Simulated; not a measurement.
# K2LiAlF6, PBE: a self-consistent calculation at fixed positions

Program: an electronic-structure code (development build), plane waves with its own PAW datasets. The cell is a slab in vacuum. It was generated, and needn't be a real material.

## Input

Lengths are in Å, energies in eV and positions fractional. Keys for the starting density, mixing and convergence are left out.

```yaml
crystal:
  lattice:
    - [5.655911, 0.0, 0.0]
    - [2.791944, -4.871623, 0.0]
    - [0.0, 0.0, 20.33005174]
  atoms:
    - { symbol: K, position: [0.460251, 0.468951, 0.5239249] }
    - { symbol: K, position: [0.811796, 0.787374, 0.41878882] }
    - { symbol: Li, position: [0.790258, 0.787519, 0.58189974] }
    - { symbol: Al, position: [0.116438, 0.130302, 0.46825186] }
    - { symbol: F, position: [0.98242, 0.418233, 0.51811957] }
    - { symbol: F, position: [0.289219, 0.27891, 0.42257693] }
    - { symbol: F, position: [0.269832, 0.827582, 0.41810026] }
    - { symbol: F, position: [0.968697, 0.947314, 0.52404705] }
    - { symbol: F, position: [0.437815, 0.977794, 0.51752177] }
    - { symbol: F, position: [0.810736, 0.262787, 0.42468355] }
kpoints:
  mp_grid: { grid: [4, 4, 1], shift: [0.0, 0.5, 0.0] }
magnetization:
  spin_polarized: false
scf:
  occupations: { method: fermi_dirac, width: 0.0205 }
  lower_state_search: "off"
hamiltonian:
  pseudopotentials: { kind: paw }
  xc: pbe
efield:
  axis: 3
  dipole_correction: true
basis:
  ecutwfc: 420
```

## Result

- Free energy: -8680.1790 eV per cell, -868.0179 eV per atom (its zero depends on the PAW datasets)
- Energy extrapolated to zero smearing: -8680.1790 eV per cell
- Valence electrons: 66
- k-points at the start of the run: 8
- Spin: not polarised

Electrons near each atom are the smooth valence density's integral over a sphere (radii in Å: K 1.40, Li 1.40, Al 1.40, F 0.96). The spheres may overlap, only waves up to 11 Å⁻¹ are summed, and the values aren't ionic charges.

| Atom | Electrons |
|---|---|
| K 1 | 7.85 |
| K 2 | 7.85 |
| Li 3 | 2.56 |
| Al 4 | 4.74 |
| F 5 | 6.78 |
| F 6 | 6.75 |
| F 7 | 6.75 |
| F 8 | 6.72 |
| F 9 | 6.74 |
| F 10 | 6.77 |

Long-wave Fourier components of the smooth valence density, as the integral over the cell of the density times exp(-iG·r), in electrons:

| h k l | d, Å | Re | Im |
|---|---|---|---|
| 0 0 1 | 20.330 | -61.1 | -9.66 |
| 0 0 2 | 10.165 | 47.9 | 15.7 |
| 0 0 3 | 6.777 | -30.1 | -15.9 |
| 0 0 4 | 5.082 | 12.3 | 9.91 |
| 1 0 0 | 4.907 | 4.34 | -1.52 |
| 1 1 0 | 4.876 | -1.21 | -1.16 |
| 0 1 0 | 4.872 | 4.62 | -0.96 |
| 1 0 1 | 4.770 | -5.17 | 0.54 |
| 1 0 -1 | 4.770 | -2.67 | 2.64 |
| 1 1 1 | 4.741 | 0.19 | 1.07 |
| 1 1 -1 | 4.741 | 1.84 | 1.48 |
| 0 1 1 | 4.737 | -5.06 | -0.08 |
| 0 1 -1 | 4.737 | -3.15 | 2.64 |
| 1 0 2 | 4.419 | 4.90 | 0.03 |

This state isn't known to be the ground state.
